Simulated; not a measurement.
# N2H12B2, PBE: a self-consistent calculation at fixed positions

Program: an electronic-structure code (development build), plane waves with its own PAW datasets. The cell is strained, with displaced atoms. It was generated, and needn't be a real material.

## Input

Lengths are in Å, energies in eV and positions fractional. Keys for the starting density, mixing and convergence are left out.

```yaml
crystal:
  lattice:
    - [5.150935, -0.024968, -0.012647]
    - [-0.022617, 4.909039, -0.02728]
    - [-0.011688, -0.027832, 5.002517]
  atoms:
    - { symbol: "N", position: [0.002644, 0.233265, 0.312551] }
    - { symbol: "N", position: [0.50134, 0.772196, 0.807934] }
    - { symbol: H, position: [0.998469, 0.458484, 0.339211] }
    - { symbol: H, position: [0.499481, 0.543306, 0.838179] }
    - { symbol: H, position: [0.137108, 0.140391, 0.400336] }
    - { symbol: H, position: [0.358567, 0.847308, 0.897152] }
    - { symbol: H, position: [0.855291, 0.146996, 0.390771] }
    - { symbol: H, position: [0.644592, 0.853975, 0.889516] }
    - { symbol: B, position: [0.999602, 0.184293, 0.997873] }
    - { symbol: B, position: [0.500811, 0.813499, 0.50122] }
    - { symbol: H, position: [0.996791, 0.955511, 0.935763] }
    - { symbol: H, position: [0.502342, 0.044722, 0.442511] }
    - { symbol: H, position: [0.179339, 0.259057, 0.900767] }
    - { symbol: H, position: [0.31217, 0.738914, 0.40745] }
    - { symbol: H, position: [0.811329, 0.263957, 0.895618] }
    - { symbol: H, position: [0.68448, 0.739598, 0.397851] }
kpoints:
  mp_grid: { grid: [4, 4, 4], shift: [0.0, 0.5, 0.5] }
magnetization:
  spin_polarized: false
scf:
  occupations: { method: fermi_dirac }
  lower_state_search: "off"
hamiltonian:
  pseudopotentials: { kind: paw }
  xc: pbe
basis:
  ecutwfc: 420
```

## Result

- Free energy: -1272.8038 eV per cell, -79.5502 eV per atom (its zero depends on the PAW datasets)
- Energy extrapolated to zero smearing: -1272.8038 eV per cell
- Valence electrons: 28
- k-points at the start of the run: 32
- Spin: not polarised

Electrons near each atom are the smooth valence density's integral over a sphere (radii in Å: N 1.02, H 0.66, B 1.15). The spheres may overlap, only waves up to 11 Å⁻¹ are summed, and the values aren't ionic charges.

| Atom | Electrons |
|---|---|
| N 1 | 5.66 |
| N 2 | 5.69 |
| H 3 | 0.78 |
| H 4 | 0.75 |
| H 5 | 1.11 |
| H 6 | 1.12 |
| H 7 | 1.09 |
| H 8 | 1.15 |
| B 9 | 3.94 |
| B 10 | 4.01 |
| H 11 | 0.83 |
| H 12 | 0.82 |
| H 13 | 0.87 |
| H 14 | 0.85 |
| H 15 | 0.82 |
| H 16 | 0.84 |

Long-wave Fourier components of the smooth valence density, as its integral over the cell times exp(-iG·r), in electrons:

| h k l | d, Å | Re | Im |
|---|---|---|---|
| 1 0 0 | 5.151 | 0.03 | 0.07 |
| 0 0 1 | 5.002 | -0.18 | 0.19 |
| 0 1 0 | 4.909 | 4.73 | 0.02 |
| 1 0 -1 | 3.597 | 1.50 | 7.73 |
| 1 0 1 | 3.580 | 1.35 | -7.58 |
| 1 -1 0 | 3.570 | -0.04 | 13.4 |
| 1 1 0 | 3.537 | -0.13 | -13.3 |
| 0 1 -1 | 3.523 | 6.77 | -1.00 |
| 0 1 1 | 3.484 | -6.69 | -0.68 |
| 1 -1 1 | 2.913 | 1.84 | -0.13 |
| 1 1 -1 | 2.903 | 1.82 | 0.08 |
| 1 -1 -1 | 2.900 | 2.02 | -0.04 |
| 1 1 1 | 2.872 | 1.94 | 0.11 |
| 2 0 0 | 2.575 | 8.24 | -0.21 |

This state isn't known to be the ground state.
